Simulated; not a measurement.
# Br6Cs2Sm, r2SCAN +U: a self-consistent calculation at fixed positions

Program: an electronic-structure code (development build), plane waves with its own PAW datasets. The cell is a known structure type with other elements put in, then strained and with its atoms displaced. It was generated, and needn't be a real material.

## Input

Lengths are in Å, energies in eV and positions fractional. Keys for the starting density, mixing and convergence are left out.

```yaml
crystal:
  lattice:
    - [0.067891, 5.374169, 5.596133]
    - [5.653229, 0.011336, 5.652688]
    - [5.654751, 5.432247, 0.009814]
  symmetry: { detect: false, time_reversal: true }
  atoms:
    - { symbol: Br, position: [0.778083, 0.240253, 0.244614] }
    - { symbol: Br, position: [0.251006, 0.718929, 0.264214] }
    - { symbol: Br, position: [0.270802, 0.740118, 0.714295] }
    - { symbol: Br, position: [0.718003, 0.250026, 0.744697] }
    - { symbol: Br, position: [0.230658, 0.269262, 0.735665] }
    - { symbol: Br, position: [0.730808, 0.761073, 0.263977] }
    - { symbol: Cs, position: [0.260076, 0.242841, 0.252941] }
    - { symbol: Cs, position: [0.729583, 0.738694, 0.756887] }
    - { symbol: Sm, position: [0.987475, 0.022711, 0.982149] }
kpoints:
  mp_grid: { grid: [3, 3, 3], shift: [0.0, 0.5, 0.0] }
magnetization:
  spin_polarized: false
scf:
  occupations: { method: fermi_dirac }
hamiltonian:
  pseudopotentials: { kind: paw }
  xc: r2scan
  hubbard:
    projectors: all-electron-ortho-atomic
    sites: [{ species: Sm, l: f, u: 5.46, j: 0.5 }]
basis:
  ecutwfc: 500
```

## Result

- Free energy: -36396.8638 eV per cell, -4044.0960 eV per atom (its zero depends on the PAW datasets)
- Energy extrapolated to zero smearing: -36396.7117 eV per cell
- Valence electrons: 76
- k-points at the start of the run: 14
- Spin: not polarised

Electrons near each atom are the smooth valence density's integral over a sphere (radii in Å: Br 1.40, Cs 1.40, Sm 1.40). The spheres may overlap, only waves up to 11 Å⁻¹ are summed, and the values aren't ionic charges.

| Atom | Electrons |
|---|---|
| Br 1 | 6.10 |
| Br 2 | 6.00 |
| Br 3 | 6.00 |
| Br 4 | 6.07 |
| Br 5 | 6.09 |
| Br 6 | 6.04 |
| Cs 7 | 6.67 |
| Cs 8 | 6.67 |
| Sm 9 | 13.65 |

Eigenvalues of the Hubbard occupation matrices (for one spin):

- Sm 9 4f: 0.00 0.00 0.01 0.01 0.73 0.98 0.99

Long-wave Fourier components of the smooth valence density, as its integral over the cell times exp(-iG·r), in electrons:

| h k l | d, Å | Re | Im |
|---|---|---|---|
| 1 1 1 | 6.433 | 13.3 | 0.57 |
| 0 0 1 | 6.421 | 10.6 | 1.35 |
| 0 1 0 | 6.415 | 11.7 | -2.00 |
| 1 0 0 | 6.330 | 11.1 | 0.87 |
| 0 1 1 | 5.619 | 11.5 | -3.11 |
| 1 1 0 | 5.619 | 11.1 | -1.12 |
| 1 0 1 | 5.397 | 11.1 | 2.70 |
| 1 2 1 | 3.997 | 11.1 | 2.03 |
| 1 0 -1 | 3.950 | 11.5 | 2.63 |
| 1 1 2 | 3.917 | 11.5 | -0.33 |
| 0 1 -1 | 3.909 | 11.0 | -2.70 |
| 2 1 1 | 3.876 | 11.3 | -2.20 |
| 1 -1 0 | 3.868 | 11.0 | 5.70 |
| 1 2 2 | 3.396 | 11.0 | 0.34 |

A later search on this cell and these settings reached a state 2.7 meV per atom lower, so the state above isn't the ground state.
